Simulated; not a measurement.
# Sb3Au2Tl, r2SCAN with spin-orbit coupling: a self-consistent calculation at fixed positions

Program: an electronic-structure code (development build), plane waves with its own PAW datasets. The cell is a known structure type with other elements put in, at an estimated volume. It was generated, and needn't be a real material.

## Input

Lengths are in Å, energies in eV and positions fractional. Keys for the starting density, mixing and convergence are left out.

```yaml
crystal:
  lattice:
    - [4.13834, 0.0, 0.0]
    - [0.0, 4.13834, 0.0]
    - [0.0, 0.0, 9.117151]
  atoms:
    - { symbol: Sb, position: [0.0, 0.5, 0.3835] }
    - { symbol: Sb, position: [0.5, 0.0, 0.6165] }
    - { symbol: Au, position: [0.0, 0.5, 0.7315] }
    - { symbol: Au, position: [0.5, 0.0, 0.2685] }
    - { symbol: Sb, position: [0.5, 0.5, 0.0] }
    - { symbol: Tl, position: [0.0, 0.0, 0.0] }
kpoints:
  mp_grid: { grid: [4, 4, 2], shift: [0.0, 0.0, 0.5] }
magnetization:
  noncollinear: true
  spin_orbit: true
scf:
  occupations: { method: gaussian, width: 0.0844 }
hamiltonian:
  pseudopotentials: { kind: paw_fr }
  xc: r2scan
basis:
  ecutwfc: 500
```

## Result

- Free energy: -57165.8042 eV per cell, -9527.6340 eV per atom (its zero depends on the PAW datasets)
- Energy extrapolated to zero smearing: -57165.7967 eV per cell
- Valence electrons: 96
- k-points at the start of the run: 6
- Spin: spinor wavefunctions, with every site's spin moment under 0.01 μB

Electrons near each atom are the smooth valence density's integral over a sphere (radii in Å: Sb 1.40, Au 1.40, Tl 1.40). The spheres may overlap, only waves up to 11 Å⁻¹ are summed, and the values aren't ionic charges.

| Atom | Electrons |
|---|---|
| Sb 1 | 12.85 |
| Sb 2 | 12.85 |
| Au 3 | 17.72 |
| Au 4 | 17.72 |
| Sb 5 | 13.04 |
| Tl 6 | 11.38 |

Long-wave Fourier components of the smooth valence density, as its integral over the cell times exp(-iG·r), in electrons:

| h k l | d, Å | Re | Im |
|---|---|---|---|
| 0 0 1 | 9.117 | 0.99 | 0.00 |
| 0 0 2 | 4.559 | -6.11 | 0.00 |
| 0 1 0 | 4.138 | -1.95 | 0.00 |
| 1 0 0 | 4.138 | -1.95 | 0.00 |
| 0 1 1 | 3.768 | -1.91 | -13.7 |
| 0 1 -1 | 3.768 | -1.91 | 13.7 |
| 1 0 1 | 3.768 | -1.91 | 13.7 |
| 1 0 -1 | 3.768 | -1.91 | -13.7 |
| 0 1 2 | 3.064 | -1.94 | -12.3 |
| 0 1 -2 | 3.064 | -1.94 | 12.3 |
| 1 0 2 | 3.064 | -1.94 | 12.3 |
| 1 0 -2 | 3.064 | -1.94 | -12.3 |
| 0 0 3 | 3.039 | 34.5 | 0.00 |
| 1 1 0 | 2.926 | -24.7 | 0.00 |

This state isn't known to be the ground state.
